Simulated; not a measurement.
# Ga10Ca10N10, r2SCAN: a self-consistent calculation at fixed positions

Program: an electronic-structure code (development build), plane waves with its own PAW datasets. The cell is a slab in vacuum. It was generated, and needn't be a real material.

## Input

Lengths are in Å, energies in eV and positions fractional. Keys for the starting density, mixing and convergence are left out.

```yaml
crystal:
  lattice:
    - [8.097552, 0.0, 0.0]
    - [-0.043171, 3.629055, 0.0]
    - [0.0, 0.0, 29.552293]
  atoms:
    - { symbol: Ga, position: [0.081344, 0.975615, 0.027683] }
    - { symbol: Ga, position: [0.024532, 0.965414, 0.150786] }
    - { symbol: Ga, position: [0.049449, 0.984844, 0.275971] }
    - { symbol: Ga, position: [0.02215, 0.98513, 0.397609] }
    - { symbol: Ga, position: [0.027898, 0.996853, 0.51797] }
    - { symbol: Ga, position: [0.879755, 0.495627, 0.091696] }
    - { symbol: Ga, position: [0.89029, 0.517232, 0.215403] }
    - { symbol: Ga, position: [0.865268, 0.490816, 0.339032] }
    - { symbol: Ga, position: [0.861365, 0.477816, 0.46042] }
    - { symbol: Ga, position: [0.83139, 0.452348, 0.591082] }
    - { symbol: Ca, position: [0.63837, 0.98314, 0.030529] }
    - { symbol: Ca, position: [0.643851, 0.988118, 0.152773] }
    - { symbol: Ca, position: [0.612539, 0.939751, 0.272369] }
    - { symbol: Ca, position: [0.602002, 0.974101, 0.398135] }
    - { symbol: Ca, position: [0.586852, 0.985973, 0.521007] }
    - { symbol: Ca, position: [0.319731, 0.452653, 0.090118] }
    - { symbol: Ca, position: [0.330616, 0.505861, 0.215553] }
    - { symbol: Ca, position: [0.299398, 0.481216, 0.336454] }
    - { symbol: Ca, position: [0.278701, 0.46222, 0.460505] }
    - { symbol: Ca, position: [0.294061, 0.471136, 0.587548] }
    - { symbol: "N", position: [0.344913, 0.990755, 0.032409] }
    - { symbol: "N", position: [0.31417, 0.966927, 0.15741] }
    - { symbol: "N", position: [0.279259, 0.957328, 0.269323] }
    - { symbol: "N", position: [0.307062, 0.989625, 0.396172] }
    - { symbol: "N", position: [0.279473, 0.958283, 0.520858] }
    - { symbol: "N", position: [0.652831, 0.469379, 0.091679] }
    - { symbol: "N", position: [0.660897, 0.457682, 0.213371] }
    - { symbol: "N", position: [0.636075, 0.425, 0.335] }
    - { symbol: "N", position: [0.607059, 0.473529, 0.459999] }
    - { symbol: "N", position: [0.568162, 0.46608, 0.581153] }
kpoints:
  mp_grid: { grid: [3, 5, 1], shift: [0.5, 0.0, 0.0] }
magnetization:
  spin_polarized: false
scf:
  occupations: { method: fermi_dirac }
  lower_state_search: "off"
hamiltonian:
  pseudopotentials: { kind: paw }
  xc: r2scan
basis:
  ecutwfc: 500
```

## Result

- Free energy: -59982.0470 eV per cell, -1999.4016 eV per atom (its zero depends on the PAW datasets)
- Energy extrapolated to zero smearing: -59981.8993 eV per cell
- Valence electrons: 280
- k-points at the start of the run: 8
- Spin: not polarised

Electrons near each atom are the smooth valence density's integral over a sphere (radii in Å: Ga 1.40, Ca 1.40, N 1.02). The spheres may overlap, only waves up to 11 Å⁻¹ are summed, and the values aren't ionic charges.

| Atom | Electrons |
|---|---|
| Ga 1 | 11.76 |
| Ga 2 | 11.84 |
| Ga 3 | 12.19 |
| Ga 4 | 11.81 |
| Ga 5 | 11.94 |
| Ga 6 | 12.32 |
| Ga 7 | 12.24 |
| Ga 8 | 12.19 |
| Ga 9 | 11.96 |
| Ga 10 | 11.71 |
| Ca 11 | 8.46 |
| Ca 12 | 8.53 |
| Ca 13 | 8.47 |
| Ca 14 | 8.51 |
| Ca 15 | 8.47 |
| Ca 16 | 8.46 |
| Ca 17 | 8.54 |
| Ca 18 | 8.45 |
| Ca 19 | 8.48 |
| Ca 20 | 8.47 |
| N 21 | 4.60 |
| N 22 | 4.59 |
| N 23 | 4.80 |
| N 24 | 4.65 |
| N 25 | 4.69 |
| N 26 | 4.81 |
| N 27 | 4.81 |
| N 28 | 4.76 |
| N 29 | 4.67 |
| N 30 | 4.62 |

Long-wave Fourier components of the smooth valence density, as its integral over the cell times exp(-iG·r), in electrons:

| h k l | d, Å | Re | Im |
|---|---|---|---|
| 0 0 1 | 29.552 | -46.4 | -127 |
| 0 0 2 | 14.776 | 34.6 | -31.7 |
| 0 0 3 | 9.851 | -18.1 | -11.3 |
| 1 0 0 | 8.097 | 25.6 | 11.7 |
| 1 0 1 | 7.809 | 3.27 | -20.0 |
| 1 0 -1 | 7.809 | -7.28 | 11.1 |
| 0 0 4 | 7.388 | 4.57 | -32.8 |
| 1 0 2 | 7.101 | 5.64 | -2.17 |
| 1 0 -2 | 7.101 | -4.17 | -2.27 |
| 1 0 3 | 6.255 | -1.43 | -8.35 |
| 1 0 -3 | 6.255 | -4.03 | 0.99 |
| 0 0 5 | 5.910 | 8.36 | -6.76 |
| 1 0 4 | 5.458 | -0.20 | -9.89 |
| 1 0 -4 | 5.458 | 2.04 | -12.5 |

This state isn't known to be the ground state.
